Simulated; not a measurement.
# Ag4S6Ge2Pd, PBE: a self-consistent calculation at fixed positions

Program: an electronic-structure code (development build), plane waves with its own PAW datasets. The cell is a crystal's, with a point defect. It was generated, and needn't be a real material.

## Input

Lengths are in Å, energies in eV and positions fractional. Keys for the starting density, mixing and convergence are left out.

```yaml
crystal:
  lattice:
    - [5.920306, 3.551264, -0.010111]
    - [5.883888, -3.490605, 0.026295]
    - [-0.008708, 0.032627, -6.429117]
  atoms:
    - { symbol: Ag, position: [0.011944, 0.305997, 0.985523] }
    - { symbol: Ag, position: [0.014643, 0.688778, 0.502089] }
    - { symbol: Ag, position: [0.659186, 0.017664, 0.010537] }
    - { symbol: Ag, position: [0.252237, 0.998219, 0.498752] }
    - { symbol: S, position: [0.269828, 0.726716, 0.650146] }
    - { symbol: S, position: [0.667455, 0.331819, 0.189738] }
    - { symbol: S, position: [0.965941, 0.339763, 0.561581] }
    - { symbol: S, position: [0.053274, 0.663947, 0.09072] }
    - { symbol: S, position: [0.662102, 0.058378, 0.598502] }
    - { symbol: S, position: [0.374023, 0.917454, 0.110301] }
    - { symbol: Ge, position: [0.41054, 0.547794, 0.056996] }
    - { symbol: Ge, position: [0.546148, 0.447943, 0.514239] }
    - { symbol: Pd, position: [0.604287, 0.695634, 0.269959] }
kpoints:
  mp_grid: { grid: [3, 3, 3], shift: [0.5, 0.0, 0.0] }
magnetization:
  spin_polarized: false
scf:
  occupations: { method: fermi_dirac }
  lower_state_search: "off"
hamiltonian:
  pseudopotentials: { kind: paw }
  xc: pbe
basis:
  ecutwfc: 420
```

## Result

- Free energy: -51330.8617 eV per cell, -3948.5278 eV per atom (its zero depends on the PAW datasets)
- Energy extrapolated to zero smearing: -51330.8189 eV per cell
- Valence electrons: 158
- k-points at the start of the run: 14
- Spin: not polarised

Electrons near each atom are the smooth valence density's integral over a sphere (radii in Å: Ag 1.40, S 1.32, Ge 1.40, Pd 1.40). The spheres may overlap, only waves up to 11 Å⁻¹ are summed, and the values aren't ionic charges.

| Atom | Electrons |
|---|---|
| Ag 1 | 17.89 |
| Ag 2 | 18.29 |
| Ag 3 | 18.08 |
| Ag 4 | 18.49 |
| S 5 | 5.99 |
| S 6 | 5.97 |
| S 7 | 5.34 |
| S 8 | 5.32 |
| S 9 | 5.19 |
| S 10 | 6.12 |
| Ge 11 | 13.68 |
| Ge 12 | 13.25 |
| Pd 13 | 18.05 |

Long-wave Fourier components of the smooth valence density, as its integral over the cell times exp(-iG·r), in electrons:

| h k l | d, Å | Re | Im |
|---|---|---|---|
| 0 0 1 | 6.429 | -4.64 | -20.4 |
| 1 0 0 | 6.075 | -10.2 | 0.65 |
| 0 1 0 | 6.020 | -6.70 | 14.2 |
| 1 1 0 | 5.902 | 4.74 | -12.0 |
| 1 0 1 | 4.432 | 2.54 | 32.8 |
| 0 1 -1 | 4.417 | -14.0 | -27.9 |
| 1 0 -1 | 4.399 | -14.9 | -2.17 |
| 0 1 1 | 4.372 | 15.9 | -12.6 |
| 1 1 -1 | 4.354 | 2.39 | 3.98 |
| 1 1 1 | 4.342 | -21.7 | 6.07 |
| 1 -1 0 | 3.521 | -9.00 | 6.47 |
| 2 1 0 | 3.450 | -42.6 | -7.62 |
| 1 2 0 | 3.420 | -37.0 | -1.67 |
| 0 0 2 | 3.214 | 59.7 | -19.8 |

This state isn't known to be the ground state.
